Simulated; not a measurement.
# Au3In3Y3, PBEsol: a self-consistent calculation at fixed positions

Program: an electronic-structure code (development build), plane waves with its own PAW datasets. The cell is a known structure type with other elements put in, at an estimated volume, with no exact symmetry. It was generated, and needn't be a real material.

## Input

Lengths are in Å, energies in eV and positions fractional. Keys for the starting density, mixing and convergence are left out.

```yaml
crystal:
  lattice:
    - [3.68688317, 6.35779921, -0.07518845]
    - [-3.94511693, 6.50689094, -0.21715399]
    - [0.07342913, -0.08730019, 3.89818824]
  atoms:
    - { symbol: Au, position: [0.004318, 0.997496, 0.506984] }
    - { symbol: In, position: [0.269553, 0.755607, 0.027766] }
    - { symbol: In, position: [0.73923, 0.029072, 0.943401] }
    - { symbol: In, position: [0.026832, 0.248469, 0.966388] }
    - { symbol: "Y", position: [0.592266, 0.409975, 0.454946] }
    - { symbol: "Y", position: [0.45576, 0.979528, 0.544774] }
    - { symbol: "Y", position: [0.034658, 0.569303, 0.505183] }
    - { symbol: Au, position: [0.337502, 0.347679, 0.996905] }
    - { symbol: Au, position: [0.667303, 0.651877, 0.016709] }
kpoints:
  mp_grid: { grid: [3, 3, 5], shift: [0.0, 0.5, 0.5] }
magnetization:
  spin_polarized: false
scf:
  occupations: { method: gaussian, width: 0.0269 }
  lower_state_search: "off"
hamiltonian:
  pseudopotentials: { kind: paw }
  xc: pbesol
basis:
  ecutwfc: 420
```

## Result

- Free energy: -66988.3556 eV per cell, -7443.1506 eV per atom (its zero depends on the PAW datasets)
- Energy extrapolated to zero smearing: -66988.3546 eV per cell
- Valence electrons: 129
- k-points at the start of the run: 23
- Spin: not polarised

Electrons near each atom are the smooth valence density's integral over a sphere (radii in Å: Au 1.40, In 1.40, Y 1.40). The spheres may overlap, only waves up to 11 Å⁻¹ are summed, and the values aren't ionic charges.

| Atom | Electrons |
|---|---|
| Au 1 | 18.11 |
| In 2 | 11.71 |
| In 3 | 11.77 |
| In 4 | 11.67 |
| Y 5 | 8.98 |
| Y 6 | 8.96 |
| Y 7 | 8.92 |
| Au 8 | 18.12 |
| Au 9 | 18.03 |

Long-wave Fourier components of the smooth valence density, as its integral over the cell times exp(-iG·r), in electrons:

| h k l | d, Å | Re | Im |
|---|---|---|---|
| 0 1 0 | 6.670 | 2.14 | -1.71 |
| 1 0 0 | 6.449 | 1.20 | -1.50 |
| 1 1 0 | 6.424 | 7.31 | 0.08 |
| 0 0 1 | 3.893 | 20.9 | 3.15 |
| 1 -1 0 | 3.812 | 21.7 | 9.00 |
| 1 2 0 | 3.796 | 28.4 | 5.87 |
| 2 1 0 | 3.674 | 22.1 | -5.18 |
| 0 1 -1 | 3.445 | -19.2 | -8.88 |
| 1 1 -1 | 3.396 | -9.11 | 1.22 |
| 1 0 1 | 3.345 | -16.2 | 1.30 |
| 0 2 0 | 3.335 | 7.38 | 0.23 |
| 1 0 -1 | 3.321 | -13.6 | -4.23 |
| 0 1 1 | 3.285 | -11.1 | 5.04 |
| 1 1 1 | 3.266 | -13.5 | -6.01 |

This state isn't known to be the ground state.
